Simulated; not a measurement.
# SnMnPd2, a composed functional: a self-consistent calculation at fixed positions

Program: an electronic-structure code (development build), plane waves with its own PAW datasets. The cell is strained, with displaced atoms. It was generated, and needn't be a real material.

## Input

Lengths are in Å, energies in eV and positions fractional. Keys for the starting density, mixing and convergence are left out.

```yaml
crystal:
  lattice:
    - [-0.029682, 3.199799, 3.207204]
    - [3.205391, -0.019875, 3.197397]
    - [3.21176, 3.196361, -0.026244]
  atoms:
    - { symbol: Sn, position: [0.509036, 0.476906, 0.534193] }
    - { symbol: Mn, position: [0.010812, 0.99643, 0.005667], spin: 4.5 }
    - { symbol: Pd, position: [0.23227, 0.254745, 0.257606], spin: 1.0 }
    - { symbol: Pd, position: [0.760261, 0.747167, 0.755784], spin: 1.0 }
kpoints:
  mp_grid: { grid: [3, 3, 3], shift: [0, 0, 0] }
magnetization:
  spin_polarized: true
scf:
  occupations: { method: methfessel_paxton, width: 0.0319 }
hamiltonian:
  pseudopotentials: { kind: paw }
  xc:
    exchange: pbe
    correlation: pbe
    exx: { coeff: 0.408, omega: 0.319 }
basis:
  ecutwfc: 420
```

## Result

The hybrid ran on the mesh above. Its free energy and density were then corrected to a 5×5×5 mesh, by adding the change that a PBE run showed between the two meshes.

- Free energy: -23886.2883 eV per cell, -5971.5721 eV per atom (its zero depends on the PAW datasets)
- Valence electrons: 65
- k-points at the start of the run: 14
- Spin: collinear
- Total spin moment of the cell: about 4.6 μB

Electrons near each atom are the smooth valence density's integral over a sphere (radii in Å: Sn 1.40, Mn 1.40, Pd 1.40). The spheres may overlap, only waves up to 11 Å⁻¹ are summed, and the values aren't ionic charges. The spin moments are the program's own, from other spheres that don't overlap.

| Atom | Electrons | Spin moment, μB |
|---|---|---|
| Sn 1 | 12.33 | -0.04 |
| Mn 2 | 13.98 | 4.52 |
| Pd 3 | 17.48 | 0.07 |
| Pd 4 | 17.48 | 0.07 |

Long-wave Fourier components of the smooth valence density, as its integral over the cell times exp(-iG·r), in electrons:

| h k l | d, Å | Re | Im |
|---|---|---|---|
| 1 0 0 | 3.729 | 4.34 | -0.19 |
| 0 0 1 | 3.724 | 2.02 | 1.63 |
| 0 1 0 | 3.715 | 1.41 | -1.11 |
| 1 1 1 | 3.684 | 0.43 | 0.30 |
| 0 1 1 | 3.223 | -5.38 | 0.45 |
| 1 1 0 | 3.215 | -5.37 | -0.16 |
| 1 0 1 | 3.208 | -5.66 | -2.99 |
| 1 0 -1 | 2.289 | 32.3 | 1.86 |
| 1 -1 0 | 2.282 | 32.1 | -1.47 |
| 0 1 -1 | 2.277 | 31.9 | 3.28 |
| 1 1 2 | 2.265 | 31.7 | -4.19 |
| 2 1 1 | 2.265 | 31.8 | -2.38 |
| 1 2 1 | 2.264 | 32.1 | -0.92 |
| 1 -1 -1 | 1.951 | 0.66 | -0.59 |

This state isn't known to be the ground state.
